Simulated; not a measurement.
# Ag2Ca2S2O2, revPBE: a self-consistent calculation at fixed positions

Program: an electronic-structure code (development build), plane waves with its own PAW datasets. The cell is a known structure type with other elements put in, then strained and with its atoms displaced. It was generated, and needn't be a real material.

## Input

Lengths are in Å, energies in eV and positions fractional. Keys for the starting density, mixing and convergence are left out.

```yaml
crystal:
  lattice:
    - [2.043035, 3.426869, 0.017013]
    - [-1.98717, 3.394615, 0.028254]
    - [-0.034002, 0.079056, 12.077299]
  atoms:
    - { symbol: Ag, position: [0.966521, 0.039599, 0.450586] }
    - { symbol: Ag, position: [0.023056, 0.020857, 0.947557] }
    - { symbol: Ca, position: [0.371598, 0.321199, 0.715439] }
    - { symbol: Ca, position: [0.70854, 0.703668, 0.222989] }
    - { symbol: S, position: [0.668589, 0.691107, 0.523191] }
    - { symbol: S, position: [0.341356, 0.301428, 0.033558] }
    - { symbol: O, position: [0.050382, 0.93753, 0.267715] }
    - { symbol: O, position: [0.978844, 0.027374, 0.777749] }
kpoints:
  mp_grid: { grid: [5, 5, 2], shift: [0.5, 0.0, 0.5] }
magnetization:
  spin_polarized: false
scf:
  occupations: { method: methfessel_paxton, width: 0.0116 }
  lower_state_search: "off"
hamiltonian:
  pseudopotentials: { kind: paw }
  xc: revpbe
basis:
  ecutwfc: 420
```

## Result

- Free energy: -21783.1309 eV per cell, -2722.8914 eV per atom (its zero depends on the PAW datasets)
- Energy extrapolated to zero smearing: -21783.1309 eV per cell
- Valence electrons: 82
- k-points at the start of the run: 25
- Spin: not polarised

Electrons near each atom are the smooth valence density's integral over a sphere (radii in Å: Ag 1.40, Ca 1.40, S 1.32, O 0.95). The spheres may overlap, only waves up to 11 Å⁻¹ are summed, and the values aren't ionic charges.

| Atom | Electrons |
|---|---|
| Ag 1 | 18.13 |
| Ag 2 | 18.16 |
| Ca 3 | 8.41 |
| Ca 4 | 8.58 |
| S 5 | 5.35 |
| S 6 | 5.29 |
| O 7 | 5.61 |
| O 8 | 5.61 |

Long-wave Fourier components of the smooth valence density, as its integral over the cell times exp(-iG·r), in electrons:

| h k l | d, Å | Re | Im |
|---|---|---|---|
| 0 0 1 | 12.076 | -0.24 | -0.20 |
| 0 0 2 | 6.038 | 10.1 | 13.7 |
| 0 0 3 | 4.026 | -1.18 | 0.85 |
| 1 0 0 | 3.494 | 27.6 | 1.69 |
| 0 1 0 | 3.445 | 29.8 | -3.78 |
| 1 1 0 | 3.410 | 25.2 | -1.51 |
| 1 0 1 | 3.358 | 9.40 | -9.60 |
| 1 0 -1 | 3.355 | -7.63 | -5.61 |
| 0 1 1 | 3.323 | 13.3 | -2.61 |
| 0 1 -1 | 3.303 | -11.3 | -2.12 |
| 1 1 1 | 3.293 | -6.83 | 2.99 |
| 1 1 -1 | 3.271 | 5.52 | -3.30 |
| 1 0 2 | 3.027 | 13.4 | 20.7 |
| 1 0 -2 | 3.022 | 14.2 | -20.1 |

This state isn't known to be the ground state.
